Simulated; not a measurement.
# Cs2Fe4S6, PBEsol: a self-consistent calculation at fixed positions

Program: an electronic-structure code (development build), plane waves with its own PAW datasets. The cell is a slab in vacuum. It was generated, and needn't be a real material.

## Input

Lengths are in Å, energies in eV and positions fractional. Keys for the starting density, mixing and convergence are left out.

```yaml
crystal:
  lattice:
    - [5.554186, 0.0, 0.0]
    - [0.075885, 7.533365, 0.0]
    - [0.0, 0.0, 22.5492337]
  atoms:
    - { symbol: Cs, position: [0.798175, 0.511321, 0.60910711] }
    - { symbol: Cs, position: [0.261075, 0.298654, 0.38860264] }
    - { symbol: Fe, position: [0.01514, 0.800836, 0.45287725], spin: 4.0 }
    - { symbol: Fe, position: [0.533527, 0.01814, 0.54493979], spin: -4.0 }
    - { symbol: Fe, position: [0.033029, 0.011157, 0.54187914], spin: 4.0 }
    - { symbol: Fe, position: [0.522684, 0.792045, 0.45383643], spin: -4.0 }
    - { symbol: S, position: [0.772731, 0.044076, 0.4629224] }
    - { symbol: S, position: [0.285394, 0.760736, 0.53776411] }
    - { symbol: S, position: [0.756273, 0.563313, 0.44616462] }
    - { symbol: S, position: [0.306517, 0.258197, 0.55103933] }
    - { symbol: S, position: [0.254136, 0.822022, 0.37695294] }
    - { symbol: S, position: [0.821183, 0.000167, 0.62304706] }
kpoints:
  mp_grid: { grid: [3, 3, 1], shift: [0.5, 0.5, 0.0] }
magnetization:
  spin_polarized: true
scf:
  occupations: { method: gaussian, width: 0.0642 }
hamiltonian:
  pseudopotentials: { kind: paw }
  xc: pbesol
efield:
  axis: 3
  dipole_correction: true
  amplitude: 0.169
basis:
  ecutwfc: 420
```

## Result

- Free energy: -34284.1506 eV per cell, -2857.0125 eV per atom (its zero depends on the PAW datasets)
- Energy extrapolated to zero smearing: -34284.1506 eV per cell
- Valence electrons: 118
- k-points at the start of the run: 5
- Spin: collinear
- Total spin moment of the cell: about 0.0 μB

Electrons near each atom are the smooth valence density's integral over a sphere (radii in Å: Cs 1.40, Fe 1.40, S 1.32). The spheres may overlap, only waves up to 11 Å⁻¹ are summed, and the values aren't ionic charges. The spin moments are the program's own, from other spheres that don't overlap.

| Atom | Electrons | Spin moment, μB |
|---|---|---|
| Cs 1 | 6.68 | 0.00 |
| Cs 2 | 6.67 | 0.00 |
| Fe 3 | 15.83 | 2.62 |
| Fe 4 | 15.73 | -2.68 |
| Fe 5 | 15.78 | 2.67 |
| Fe 6 | 15.84 | -2.60 |
| S 7 | 5.48 | 0.00 |
| S 8 | 5.38 | 0.00 |
| S 9 | 5.35 | -0.03 |
| S 10 | 5.28 | -0.04 |
| S 11 | 5.33 | 0.03 |
| S 12 | 5.28 | 0.04 |

Long-wave Fourier components of the smooth valence density, as its integral over the cell times exp(-iG·r), in electrons:

| h k l | d, Å | Re | Im |
|---|---|---|---|
| 0 0 1 | 22.549 | -106 | -0.84 |
| 0 0 2 | 11.275 | 75.0 | 1.28 |
| 0 1 0 | 7.533 | 37.1 | 25.0 |
| 0 0 3 | 7.516 | -39.1 | -1.17 |
| 0 1 1 | 7.145 | -26.8 | -18.8 |
| 0 1 -1 | 7.145 | -43.9 | -28.8 |
| 0 1 2 | 6.264 | 14.7 | 11.1 |
| 0 1 -2 | 6.264 | 47.0 | 30.2 |
| 0 0 4 | 5.637 | 10.8 | 0.67 |
| 1 0 0 | 5.554 | 1.61 | 0.31 |
| 1 0 1 | 5.393 | -9.52 | 1.11 |
| 1 0 -1 | 5.393 | 7.81 | -2.09 |
| 0 1 3 | 5.321 | -2.62 | -2.82 |
| 0 1 -3 | 5.321 | -46.5 | -29.2 |

This state isn't known to be the ground state.
